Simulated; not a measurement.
# H4Ge2Sr2Ga2Cr2O4, r2SCAN: a self-consistent calculation at fixed positions

Program: an electronic-structure code (development build), plane waves with its own PAW datasets. The cell is a stack of two films. It was generated, and needn't be a real material.

## Input

Lengths are in Å, energies in eV and positions fractional. Keys for the starting density, mixing and convergence are left out.

```yaml
crystal:
  lattice:
    - [4.224479, 0.002401, -0.001426]
    - [-0.002777, -4.891862, -0.012028]
    - [-0.0036, 0.026254, 10.654156]
  atoms:
    - { symbol: H, position: [0.498726, 0.3958, 0.063942] }
    - { symbol: H, position: [0.971392, 0.377807, 0.416504] }
    - { symbol: Ge, position: [0.470619, 0.88297, 0.282422] }
    - { symbol: Ge, position: [0.001536, 0.880964, 0.627491] }
    - { symbol: Sr, position: [0.947325, 0.459375, 0.178382] }
    - { symbol: Sr, position: [0.498155, 0.472878, 0.526795] }
    - { symbol: Ga, position: [0.501017, 0.009527, 0.054669] }
    - { symbol: Ga, position: [0.006124, 0.010087, 0.409394] }
    - { symbol: Cr, position: [0.487807, 0.532893, 0.905214] }
    - { symbol: Cr, position: [0.001932, 0.049192, 0.769501] }
    - { symbol: O, position: [0.771652, 0.886619, 0.916873] }
    - { symbol: O, position: [0.786801, 0.400344, 0.775125] }
    - { symbol: O, position: [0.273287, 0.17375, 0.911788] }
    - { symbol: O, position: [0.224587, 0.673493, 0.768194] }
    - { symbol: H, position: [0.513175, 0.016032, 0.890244] }
    - { symbol: H, position: [0.078963, 0.529314, 0.776236] }
kpoints:
  mp_grid: { grid: [4, 4, 2], shift: [0.5, 0.5, 0.0] }
magnetization:
  spin_polarized: false
scf:
  occupations: { method: fermi_dirac }
  lower_state_search: "off"
hamiltonian:
  pseudopotentials: { kind: paw }
  xc: r2scan
basis:
  ecutwfc: 500
```

## Result

- Free energy: -32392.8630 eV per cell, -2024.5539 eV per atom (its zero depends on the PAW datasets)
- Energy extrapolated to zero smearing: -32392.6952 eV per cell
- Valence electrons: 130
- k-points at the start of the run: 16
- Spin: not polarised

Electrons near each atom are the smooth valence density's integral over a sphere (radii in Å: H 0.66, Ge 1.40, Sr 1.40, Ga 1.40, Cr 1.40, O 0.95). The spheres may overlap, only waves up to 11 Å⁻¹ are summed, and the values aren't ionic charges.

| Atom | Electrons |
|---|---|
| H 1 | 0.71 |
| H 2 | 0.67 |
| Ge 3 | 13.06 |
| Ge 4 | 14.89 |
| Sr 5 | 8.06 |
| Sr 6 | 8.03 |
| Ga 7 | 12.51 |
| Ga 8 | 12.20 |
| Cr 9 | 13.71 |
| Cr 10 | 15.09 |
| O 11 | 5.74 |
| O 12 | 5.70 |
| O 13 | 5.79 |
| O 14 | 5.99 |
| H 15 | 0.74 |
| H 16 | 1.23 |

Long-wave Fourier components of the smooth valence density, as its integral over the cell times exp(-iG·r), in electrons:

| h k l | d, Å | Re | Im |
|---|---|---|---|
| 0 0 1 | 10.654 | 9.39 | 18.0 |
| 0 0 2 | 5.327 | -8.02 | 15.4 |
| 0 1 0 | 4.892 | 24.2 | 9.99 |
| 0 1 -1 | 4.454 | -6.85 | -0.64 |
| 0 1 1 | 4.437 | -5.16 | -11.6 |
| 1 0 0 | 4.224 | 1.76 | -1.57 |
| 1 0 -1 | 3.928 | -25.5 | -16.0 |
| 1 0 1 | 3.926 | -24.1 | 18.5 |
| 0 1 -2 | 3.612 | -5.33 | -7.02 |
| 0 1 2 | 3.594 | 1.07 | -5.38 |
| 0 0 3 | 3.551 | -0.19 | 1.15 |
| 1 0 -2 | 3.311 | -20.8 | 8.11 |
| 1 0 2 | 3.309 | -15.2 | -6.05 |
| 1 -1 0 | 3.199 | 15.7 | 1.40 |

This state isn't known to be the ground state.
